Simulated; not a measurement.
# Cu2Cr4S8, r2SCAN: a self-consistent calculation at fixed positions

Program: an electronic-structure code (development build), plane waves with its own PAW datasets. The cell matches entry 9012141 of the Crystallography Open Database, at 1.028 times its volume per atom.

## Input

Lengths are in Å, energies in eV and positions fractional. Keys for the starting density, mixing and convergence are left out.

```yaml
crystal:
  lattice:
    - [0.0, 4.950562, 4.950562]
    - [4.950562, 0.0, 4.950562]
    - [4.950562, 4.950562, 0.0]
  atoms:
    - { symbol: Cu, position: [0.0, 0.0, 0.0] }
    - { symbol: Cu, position: [0.25, 0.25, 0.25] }
    - { symbol: Cr, position: [0.625, 0.625, 0.625] }
    - { symbol: Cr, position: [0.125, 0.625, 0.625] }
    - { symbol: Cr, position: [0.625, 0.625, 0.125] }
    - { symbol: Cr, position: [0.625, 0.125, 0.625] }
    - { symbol: S, position: [0.383, 0.383, 0.383] }
    - { symbol: S, position: [0.399, 0.867, 0.867] }
    - { symbol: S, position: [0.383, 0.383, 0.851] }
    - { symbol: S, position: [0.867, 0.399, 0.867] }
    - { symbol: S, position: [0.851, 0.383, 0.383] }
    - { symbol: S, position: [0.867, 0.867, 0.867] }
    - { symbol: S, position: [0.383, 0.851, 0.383] }
    - { symbol: S, position: [0.867, 0.867, 0.399] }
kpoints:
  mp_grid: { grid: [3, 3, 3], shift: [0.0, 0.0, 0.0] }
magnetization:
  spin_polarized: false
scf:
  occupations: { method: fermi_dirac, width: 0.0385 }
  lower_state_search: "off"
hamiltonian:
  pseudopotentials: { kind: paw }
  xc: r2scan
basis:
  ecutwfc: 500
```

## Result

- Free energy: -34045.1054 eV per cell, -2431.7932 eV per atom (its zero depends on the PAW datasets)
- Energy extrapolated to zero smearing: -34045.0522 eV per cell
- Valence electrons: 142
- k-points at the start of the run: 4
- Spin: not polarised

Electrons near each atom are the smooth valence density's integral over a sphere (radii in Å: Cu 1.40, Cr 1.40, S 1.32). The spheres may overlap, only waves up to 11 Å⁻¹ are summed, and the values aren't ionic charges.

| Atom | Electrons |
|---|---|
| Cu 1 | 18.81 |
| Cu 2 | 18.81 |
| Cr 3 | 13.46 |
| Cr 4 | 13.46 |
| Cr 5 | 13.46 |
| Cr 6 | 13.46 |
| S 7 | 5.45 |
| S 8 | 5.45 |
| S 9 | 5.45 |
| S 10 | 5.45 |
| S 11 | 5.45 |
| S 12 | 5.45 |
| S 13 | 5.45 |
| S 14 | 5.45 |

Long-wave Fourier components of the smooth valence density, as its integral over the cell times exp(-iG·r), in electrons:

| h k l | d, Å | Re | Im |
|---|---|---|---|
| 0 0 1 | 5.716 | -1.90 | 1.90 |
| 0 1 0 | 5.716 | -1.90 | 1.90 |
| 1 0 0 | 5.716 | -1.90 | 1.90 |
| 1 1 1 | 5.716 | -1.90 | -1.90 |
| 0 1 -1 | 3.501 | 31.1 | 0.00 |
| 1 0 -1 | 3.501 | 31.1 | 0.00 |
| 1 1 2 | 3.501 | 31.1 | 0.00 |
| 1 2 1 | 3.501 | 31.1 | 0.00 |
| 1 -1 0 | 3.501 | 31.1 | 0.00 |
| 2 1 1 | 3.501 | 31.1 | 0.00 |
| 0 1 2 | 2.985 | 27.2 | 27.2 |
| 0 2 1 | 2.985 | 27.2 | 27.2 |
| 1 0 2 | 2.985 | 27.2 | 27.2 |
| 1 1 -1 | 2.985 | 27.2 | -27.2 |

This state isn't known to be the ground state.
